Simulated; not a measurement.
# Al6Hg3S12, revPBE: a self-consistent calculation at fixed positions

Program: an electronic-structure code (development build), plane waves with its own PAW datasets. The cell is a slab in vacuum. It was generated, and needn't be a real material.

## Input

Lengths are in Å, energies in eV and positions fractional. Keys for the starting density, mixing and convergence are left out.

```yaml
crystal:
  lattice:
    - [10.405098, 0.0, 0.0]
    - [-1.628415, 5.16992, 0.0]
    - [0.0, 0.0, 16.410919]
  atoms:
    - { symbol: Al, position: [0.040363, 0.552297, 0.017909] }
    - { symbol: Al, position: [0.505722, 0.734915, 0.205362] }
    - { symbol: Al, position: [0.961966, 0.893974, 0.371302] }
    - { symbol: Hg, position: [0.279876, 0.119868, 0.112161] }
    - { symbol: Hg, position: [0.73121, 0.307469, 0.27662] }
    - { symbol: Hg, position: [0.185067, 0.462271, 0.46568] }
    - { symbol: Al, position: [0.632493, 0.298174, 0.056659] }
    - { symbol: Al, position: [0.13115, 0.541758, 0.243985] }
    - { symbol: Al, position: [0.567453, 0.695272, 0.424985] }
    - { symbol: S, position: [0.852729, 0.200127, 0.054176] }
    - { symbol: S, position: [0.333347, 0.3514, 0.230185] }
    - { symbol: S, position: [0.777775, 0.56559, 0.406662] }
    - { symbol: S, position: [0.460449, 0.887281, 0.07955] }
    - { symbol: S, position: [0.93322, 0.126211, 0.256015] }
    - { symbol: S, position: [0.389722, 0.347052, 0.450409] }
    - { symbol: S, position: [0.062541, 0.764914, 0.124182] }
    - { symbol: S, position: [0.533639, 0.912874, 0.31297] }
    - { symbol: S, position: [0.973751, 0.169575, 0.490456] }
    - { symbol: S, position: [0.706842, 0.571383, 0.168284] }
    - { symbol: S, position: [0.175772, 0.775878, 0.352423] }
    - { symbol: S, position: [0.620012, 0.983439, 0.52414] }
kpoints:
  mp_grid: { grid: [2, 4, 1], shift: [0.5, 0.5, 0.0] }
magnetization:
  spin_polarized: false
scf:
  occupations: { method: fermi_dirac }
  lower_state_search: "off"
hamiltonian:
  pseudopotentials: { kind: paw }
  xc: revpbe
basis:
  ecutwfc: 420
```

## Result

- Free energy: -55569.2381 eV per cell, -2646.1542 eV per atom (its zero depends on the PAW datasets)
- Energy extrapolated to zero smearing: -55569.0061 eV per cell
- Valence electrons: 150
- k-points at the start of the run: 4
- Spin: not polarised

Electrons near each atom are the smooth valence density's integral over a sphere (radii in Å: Al 1.40, Hg 1.40, S 1.32). The spheres may overlap, only waves up to 11 Å⁻¹ are summed, and the values aren't ionic charges.

| Atom | Electrons |
|---|---|
| Al 1 | 2.16 |
| Al 2 | 2.56 |
| Al 3 | 2.11 |
| Hg 4 | 18.68 |
| Hg 5 | 18.69 |
| Hg 6 | 18.69 |
| Al 7 | 1.85 |
| Al 8 | 2.02 |
| Al 9 | 2.37 |
| S 10 | 5.20 |
| S 11 | 5.41 |
| S 12 | 5.34 |
| S 13 | 5.32 |
| S 14 | 5.30 |
| S 15 | 5.30 |
| S 16 | 5.45 |
| S 17 | 5.61 |
| S 18 | 5.25 |
| S 19 | 5.38 |
| S 20 | 5.41 |
| S 21 | 5.09 |

Long-wave Fourier components of the smooth valence density, as its integral over the cell times exp(-iG·r), in electrons:

| h k l | d, Å | Re | Im |
|---|---|---|---|
| 0 0 1 | 16.411 | -15.5 | -86.4 |
| 1 0 0 | 9.924 | 0.94 | -9.27 |
| 1 0 1 | 8.492 | -3.20 | 2.34 |
| 1 0 -1 | 8.492 | -8.22 | -3.26 |
| 0 0 2 | 8.206 | 8.76 | -6.53 |
| 1 0 2 | 6.324 | -4.33 | -19.7 |
| 1 0 -2 | 6.324 | 19.7 | -31.5 |
| 0 0 3 | 5.470 | -20.6 | -22.0 |
| 1 -1 0 | 5.281 | -11.7 | 1.82 |
| 0 1 0 | 5.170 | -6.44 | -27.9 |
| 1 -1 1 | 5.027 | -10.1 | -20.6 |
| 1 -1 -1 | 5.027 | 15.1 | -36.6 |
| 2 0 0 | 4.962 | -32.3 | -8.03 |
| 0 1 1 | 4.931 | 5.65 | 2.59 |

This state isn't known to be the ground state.
